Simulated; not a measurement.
# Cl4OsRbVF4, LDA: a self-consistent calculation at fixed positions

Program: an electronic-structure code (development build), plane waves with its own PAW datasets. The cell is a stack of two films. It was generated, and needn't be a real material.

## Input

Lengths are in Å, energies in eV and positions fractional. Keys for the starting density, mixing and convergence are left out.

```yaml
crystal:
  lattice:
    - [5.975805, -0.146212, -0.008627]
    - [0.087558, -3.577033, 0.058949]
    - [-0.013651, -0.155773, 9.679886]
  atoms:
    - { symbol: Cl, position: [0.628995, 0.285193, 0.173034] }
    - { symbol: Cl, position: [0.231914, 0.2937, 0.392235] }
    - { symbol: Os, position: [0.433042, 0.777538, 0.286052] }
    - { symbol: Cl, position: [0.695821, 0.793377, 0.441192] }
    - { symbol: Cl, position: [0.157832, 0.797803, 0.122202] }
    - { symbol: Rb, position: [0.087693, 0.04764, 0.887372] }
    - { symbol: V, position: [0.584154, 0.538728, 0.681065] }
    - { symbol: F, position: [0.592086, 0.547624, 0.885525] }
    - { symbol: F, position: [0.5863, 0.040299, 0.686167] }
    - { symbol: F, position: [0.872361, 0.539237, 0.686836] }
    - { symbol: F, position: [0.314962, 0.564663, 0.685357] }
kpoints:
  mp_grid: { grid: [3, 5, 2], shift: [0.5, 0.0, 0.5] }
magnetization:
  spin_polarized: false
scf:
  occupations: { method: methfessel_paxton, width: 0.0759 }
  lower_state_search: "off"
hamiltonian:
  pseudopotentials: { kind: paw }
  xc: lda
basis:
  ecutwfc: 420
```

## Result

- Free energy: -24506.1011 eV per cell, -2227.8274 eV per atom (its zero depends on the PAW datasets)
- Energy extrapolated to zero smearing: -24506.0993 eV per cell
- Valence electrons: 94
- k-points at the start of the run: 15
- Spin: not polarised

Electrons near each atom are the smooth valence density's integral over a sphere (radii in Å: Cl 1.28, Os 1.40, Rb 1.40, V 1.40, F 0.96). The spheres may overlap, only waves up to 11 Å⁻¹ are summed, and the values aren't ionic charges.

| Atom | Electrons |
|---|---|
| Cl 1 | 6.23 |
| Cl 2 | 6.26 |
| Os 3 | 15.08 |
| Cl 4 | 6.36 |
| Cl 5 | 6.37 |
| Rb 6 | 7.55 |
| V 7 | 14.94 |
| F 8 | 6.62 |
| F 9 | 6.83 |
| F 10 | 6.74 |
| F 11 | 6.81 |

Long-wave Fourier components of the smooth valence density, as its integral over the cell times exp(-iG·r), in electrons:

| h k l | d, Å | Re | Im |
|---|---|---|---|
| 0 0 1 | 9.676 | -8.56 | 8.32 |
| 1 0 0 | 5.970 | -27.3 | 1.15 |
| 1 0 -1 | 5.090 | 22.9 | -5.20 |
| 1 0 1 | 5.072 | -3.65 | -2.52 |
| 0 0 2 | 4.838 | -27.2 | -4.49 |
| 1 0 -2 | 3.766 | 10.6 | -3.39 |
| 1 0 2 | 3.751 | 23.7 | 2.78 |
| 0 1 0 | 3.572 | -12.9 | 15.0 |
| 0 1 1 | 3.387 | 8.54 | -18.1 |
| 0 1 -1 | 3.316 | 1.28 | 11.3 |
| 0 0 3 | 3.225 | 18.2 | -1.48 |
| 1 1 0 | 3.134 | 9.64 | -14.6 |
| 1 1 1 | 3.005 | 12.8 | -0.19 |
| 1 -1 0 | 3.001 | 6.05 | 2.63 |

This state isn't known to be the ground state.
